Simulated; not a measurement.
# O6Cr2, r2SCAN: a self-consistent calculation at fixed positions

Program: an electronic-structure code (development build), plane waves with its own PAW datasets. The cell is strained, with displaced atoms. It was generated, and needn't be a real material.

## Input

Lengths are in Å, energies in eV and positions fractional. Keys for the starting density, mixing and convergence are left out.

```yaml
crystal:
  lattice:
    - [2.42274288, 4.30650728, 0.0597963]
    - [2.42050599, -4.30525539, -0.05020572]
    - [-0.01150109, -0.07382746, -5.79459341]
  atoms:
    - { symbol: O, position: [0.17161718, 0.47364035, 0.75914939] }
    - { symbol: O, position: [0.47226842, 0.16142251, 0.26974216] }
    - { symbol: Cr, position: [0.88984551, 0.08712973, 0.74135637] }
    - { symbol: Cr, position: [0.09465544, 0.90118971, 0.25241434] }
    - { symbol: O, position: [0.88574461, 0.90902346, 0.01882889] }
    - { symbol: O, position: [0.87884252, 0.88730363, 0.4761591] }
    - { symbol: O, position: [0.64029187, 0.20575197, 0.75057743] }
    - { symbol: O, position: [0.2356425, 0.67194564, 0.23280199] }
kpoints:
  mp_grid: { grid: [4, 4, 3], shift: [0.0, 0.5, 0.0] }
magnetization:
  spin_polarized: false
scf:
  occupations: { method: fermi_dirac }
  lower_state_search: "off"
hamiltonian:
  pseudopotentials: { kind: paw }
  xc: r2scan
basis:
  ecutwfc: 500
```

## Result

- Free energy: -10171.1219 eV per cell, -1271.3902 eV per atom (its zero depends on the PAW datasets)
- Energy extrapolated to zero smearing: -10171.1091 eV per cell
- Valence electrons: 64
- k-points at the start of the run: 24
- Spin: not polarised

Electrons near each atom are the smooth valence density's integral over a sphere (radii in Å: O 0.95, Cr 1.40). The spheres may overlap, only waves up to 11 Å⁻¹ are summed, and the values aren't ionic charges.

| Atom | Electrons |
|---|---|
| O 1 | 5.52 |
| O 2 | 5.60 |
| Cr 3 | 15.53 |
| Cr 4 | 16.61 |
| O 5 | 5.76 |
| O 6 | 5.77 |
| O 7 | 5.59 |
| O 8 | 5.62 |

Long-wave Fourier components of the smooth valence density, as the integral over the cell of the density times exp(-iG·r), in electrons:

| h k l | d, Å | Re | Im |
|---|---|---|---|
| 0 0 1 | 5.793 | -0.54 | -1.54 |
| 1 -1 0 | 4.305 | 4.52 | 1.19 |
| 1 0 0 | 4.222 | 19.5 | 1.18 |
| 0 1 0 | 4.220 | 22.9 | 1.15 |
| 1 -1 -1 | 3.498 | 23.1 | 2.38 |
| 1 0 -1 | 3.438 | 16.4 | -2.96 |
| 0 1 1 | 3.426 | 16.2 | -3.75 |
| 1 -1 1 | 3.414 | -24.1 | -0.20 |
| 0 1 -1 | 3.397 | -18.0 | 4.87 |
| 1 0 1 | 3.386 | -15.5 | 0.93 |
| 0 0 2 | 2.897 | -26.3 | 0.24 |
| 2 -1 0 | 2.470 | 8.06 | 13.7 |
| 1 -2 0 | 2.469 | 8.78 | -11.8 |
| 1 -1 -2 | 2.432 | 9.57 | 0.28 |

This state isn't known to be the ground state. Spin polarisation was switched off, and a magnetic state may lie much lower.
